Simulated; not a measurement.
# Cs3GaF6, PBE: a self-consistent calculation at fixed positions

Program: an electronic-structure code (development build), plane waves with its own PAW datasets. The cell is strained, with displaced atoms. It was generated, and needn't be a real material.

## Input

Lengths are in Å, energies in eV and positions fractional. Keys for the starting density, mixing and convergence are left out.

```yaml
crystal:
  lattice:
    - [-0.002253, 4.757191, 4.789287]
    - [4.763753, 0.000848, 4.786186]
    - [4.802678, 4.793015, -0.038077]
  atoms:
    - { symbol: Cs, position: [0.715439, 0.762795, 0.752001] }
    - { symbol: Cs, position: [0.219475, 0.282414, 0.224288] }
    - { symbol: Cs, position: [0.968733, 0.995002, 0.023362] }
    - { symbol: Ga, position: [0.472868, 0.507698, 0.527459] }
    - { symbol: F, position: [0.281893, 0.685119, 0.728543] }
    - { symbol: F, position: [0.678149, 0.280464, 0.72536] }
    - { symbol: F, position: [0.694306, 0.286678, 0.299239] }
    - { symbol: F, position: [0.262777, 0.707664, 0.325887] }
    - { symbol: F, position: [0.658466, 0.678913, 0.323313] }
    - { symbol: F, position: [0.309777, 0.271626, 0.722473] }
kpoints:
  mp_grid: { grid: [3, 3, 3], shift: [0.5, 0.0, 0.0] }
magnetization:
  spin_polarized: false
scf:
  occupations: { method: fermi_dirac }
  lower_state_search: "off"
hamiltonian:
  pseudopotentials: { kind: paw }
  xc: pbe
basis:
  ecutwfc: 420
```

## Result

- Free energy: -25655.9711 eV per cell, -2565.5971 eV per atom (its zero depends on the PAW datasets)
- Energy extrapolated to zero smearing: -25655.9711 eV per cell
- Valence electrons: 82
- k-points at the start of the run: 14
- Spin: not polarised

Electrons near each atom are the smooth valence density's integral over a sphere (radii in Å: Cs 1.40, Ga 1.40, F 0.96). The spheres may overlap, only waves up to 11 Å⁻¹ are summed, and the values aren't ionic charges.

| Atom | Electrons |
|---|---|
| Cs 1 | 6.67 |
| Cs 2 | 6.69 |
| Cs 3 | 6.73 |
| Ga 4 | 13.47 |
| F 5 | 6.74 |
| F 6 | 6.71 |
| F 7 | 6.68 |
| F 8 | 6.70 |
| F 9 | 6.78 |
| F 10 | 6.70 |

Long-wave Fourier components of the smooth valence density, as its integral over the cell times exp(-iG·r), in electrons:

| h k l | d, Å | Re | Im |
|---|---|---|---|
| 0 0 1 | 5.573 | -14.8 | 2.56 |
| 1 0 0 | 5.517 | -18.1 | -2.21 |
| 1 1 1 | 5.514 | -18.9 | -0.25 |
| 0 1 0 | 5.513 | -16.6 | -0.33 |
| 1 1 0 | 4.806 | 21.5 | 4.55 |
| 0 1 1 | 4.784 | 19.6 | -3.67 |
| 1 0 1 | 4.774 | 20.6 | -3.81 |
| 1 0 -1 | 3.405 | 12.7 | 5.75 |
| 0 1 -1 | 3.400 | 12.7 | -2.53 |
| 1 1 2 | 3.392 | 12.3 | -0.10 |
| 1 2 1 | 3.376 | 14.0 | -3.26 |
| 2 1 1 | 3.375 | 15.3 | 2.58 |
| 1 -1 0 | 3.367 | 11.3 | 3.10 |
| 1 1 -1 | 2.910 | -2.44 | 0.66 |

This state isn't known to be the ground state.
